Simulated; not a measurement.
# YV2O8K3, r2SCAN: a self-consistent calculation at fixed positions

Program: an electronic-structure code (development build), plane waves with its own PAW datasets. The cell is disordered. It was generated, and needn't be a real material.

## Input

Lengths are in Å, energies in eV and positions fractional. Keys for the starting density, mixing and convergence are left out.

```yaml
crystal:
  lattice:
    - [5.88503, -0.62833, -0.232936]
    - [0.578533, 7.647197, -0.192314]
    - [0.845527, -0.358139, 5.216057]
  atoms:
    - { symbol: "Y", position: [0.703266, 0.202522, 0.334527] }
    - { symbol: V, position: [0.475283, 0.817589, 0.416944] }
    - { symbol: V, position: [0.08369, 0.454867, 0.619478] }
    - { symbol: O, position: [0.347147, 0.391347, 0.174755] }
    - { symbol: O, position: [0.475218, 0.481711, 0.436898] }
    - { symbol: O, position: [0.410909, 0.326822, 0.67719] }
    - { symbol: O, position: [0.793377, 0.050538, 0.782664] }
    - { symbol: O, position: [0.085899, 0.118042, 0.44146] }
    - { symbol: O, position: [0.826871, 0.924172, 0.490984] }
    - { symbol: O, position: [0.553679, 0.276958, 0.931744] }
    - { symbol: O, position: [0.838359, 0.344996, 0.932571] }
    - { symbol: K, position: [0.22077, 0.053546, 0.87321] }
    - { symbol: K, position: [0.57457, 0.612741, 0.87612] }
    - { symbol: K, position: [0.038891, 0.688868, 0.179894] }
kpoints:
  mp_grid: { grid: [3, 3, 4], shift: [0.5, 0.0, 0.5] }
magnetization:
  spin_polarized: false
scf:
  occupations: { method: fermi_dirac }
  lower_state_search: "off"
hamiltonian:
  pseudopotentials: { kind: paw }
  xc: r2scan
basis:
  ecutwfc: 500
```

## Result

- Free energy: -18846.6364 eV per cell, -1346.1883 eV per atom (its zero depends on the PAW datasets)
- Energy extrapolated to zero smearing: -18846.3893 eV per cell
- Valence electrons: 112
- k-points at the start of the run: 18
- Spin: not polarised

Electrons near each atom are the smooth valence density's integral over a sphere (radii in Å: Y 1.40, V 1.40, O 0.95, K 1.40). The spheres may overlap, only waves up to 11 Å⁻¹ are summed, and the values aren't ionic charges.

| Atom | Electrons |
|---|---|
| Y 1 | 8.62 |
| V 2 | 11.65 |
| V 3 | 11.61 |
| O 4 | 5.39 |
| O 5 | 5.46 |
| O 6 | 5.50 |
| O 7 | 5.36 |
| O 8 | 5.41 |
| O 9 | 5.44 |
| O 10 | 5.43 |
| O 11 | 5.49 |
| K 12 | 7.91 |
| K 13 | 7.95 |
| K 14 | 7.89 |

Long-wave Fourier components of the smooth valence density, as its integral over the cell times exp(-iG·r), in electrons:

| h k l | d, Å | Re | Im |
|---|---|---|---|
| 0 1 0 | 7.645 | -7.29 | -14.6 |
| 1 0 0 | 5.874 | -8.57 | 0.58 |
| 0 0 1 | 5.238 | -12.9 | 4.28 |
| 1 -1 0 | 4.703 | 3.86 | 9.79 |
| 1 1 0 | 4.614 | 7.49 | 6.44 |
| 0 1 -1 | 4.485 | -14.6 | -2.92 |
| 1 0 1 | 4.178 | -0.57 | 6.33 |
| 0 1 1 | 4.174 | 5.21 | -7.58 |
| 0 2 0 | 3.823 | 1.50 | 7.15 |
| 1 -1 1 | 3.788 | -2.09 | -16.2 |
| 1 0 -1 | 3.687 | 0.00 | 0.19 |
| 1 1 1 | 3.555 | 10.5 | -7.29 |
| 1 1 -1 | 3.376 | 0.54 | 3.18 |
| 1 -1 -1 | 3.268 | -0.41 | -25.8 |

This state isn't known to be the ground state.
